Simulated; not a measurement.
# Rb4O6Tb2, PBE: a self-consistent calculation at fixed positions

Program: an electronic-structure code (development build), plane waves with its own PAW datasets. The cell is strained, with displaced atoms. It was generated, and needn't be a real material.

## Input

Lengths are in Å, energies in eV and positions fractional. Keys for the starting density, mixing and convergence are left out.

```yaml
crystal:
  lattice:
    - [5.279238, 3.645444, -0.213162]
    - [5.490174, -3.956853, -0.114726]
    - [0.183299, 0.08124, -5.994234]
  atoms:
    - { symbol: Rb, position: [0.490633, 0.188141, 0.757745] }
    - { symbol: Rb, position: [0.535165, 0.782196, 0.256052] }
    - { symbol: Rb, position: [0.795342, 0.518458, 0.752666] }
    - { symbol: Rb, position: [0.218435, 0.471975, 0.256703] }
    - { symbol: O, position: [0.361151, 0.632664, 0.855182] }
    - { symbol: O, position: [0.638403, 0.368078, 0.367656] }
    - { symbol: O, position: [0.157398, 0.130574, 0.003928] }
    - { symbol: O, position: [0.881038, 0.857325, 0.490334] }
    - { symbol: O, position: [0.873719, 0.869063, 0.008342] }
    - { symbol: O, position: [0.126877, 0.128866, 0.50064] }
    - { symbol: Tb, position: [0.122796, 0.880613, 0.749171] }
    - { symbol: Tb, position: [0.900294, 0.095829, 0.236093] }
kpoints:
  mp_grid: { grid: [3, 3, 3], shift: [0.0, 0.5, 0.0] }
magnetization:
  spin_polarized: false
scf:
  occupations: { method: fermi_dirac }
  lower_state_search: "off"
hamiltonian:
  pseudopotentials: { kind: paw }
  xc: pbe
basis:
  ecutwfc: 420
```

## Result

- Free energy: -36359.3784 eV per cell, -3029.9482 eV per atom (its zero depends on the PAW datasets)
- Energy extrapolated to zero smearing: -36358.6770 eV per cell
- Valence electrons: 110
- k-points at the start of the run: 14
- Spin: not polarised

Electrons near each atom are the smooth valence density's integral over a sphere (radii in Å: Rb 1.40, O 0.95, Tb 1.40). The spheres may overlap, only waves up to 11 Å⁻¹ are summed, and the values aren't ionic charges.

| Atom | Electrons |
|---|---|
| Rb 1 | 7.50 |
| Rb 2 | 7.50 |
| Rb 3 | 7.49 |
| Rb 4 | 7.50 |
| O 5 | 5.62 |
| O 6 | 5.55 |
| O 7 | 5.57 |
| O 8 | 5.56 |
| O 9 | 5.62 |
| O 10 | 5.55 |
| Tb 11 | 17.26 |
| Tb 12 | 17.18 |

Long-wave Fourier components of the smooth valence density, as its integral over the cell times exp(-iG·r), in electrons:

| h k l | d, Å | Re | Im |
|---|---|---|---|
| 0 1 0 | 6.375 | 23.2 | 2.18 |
| 1 0 0 | 6.037 | 22.2 | -1.73 |
| 0 0 1 | 5.984 | 0.84 | -0.45 |
| 1 1 0 | 5.370 | 29.8 | 0.19 |
| 0 1 1 | 4.390 | -12.4 | 2.88 |
| 1 0 1 | 4.379 | 15.4 | -6.49 |
| 0 1 -1 | 4.336 | 15.8 | 4.65 |
| 1 0 -1 | 4.131 | -15.0 | -3.27 |
| 1 1 1 | 4.126 | 0.93 | 0.70 |
| 1 1 -1 | 3.879 | -1.09 | 0.43 |
| 1 -1 0 | 3.795 | 21.9 | -2.16 |
| 1 2 0 | 3.313 | 8.99 | 2.63 |
| 1 -1 1 | 3.248 | 34.8 | -0.08 |
| 0 2 0 | 3.188 | 3.67 | -0.17 |

This state isn't known to be the ground state.
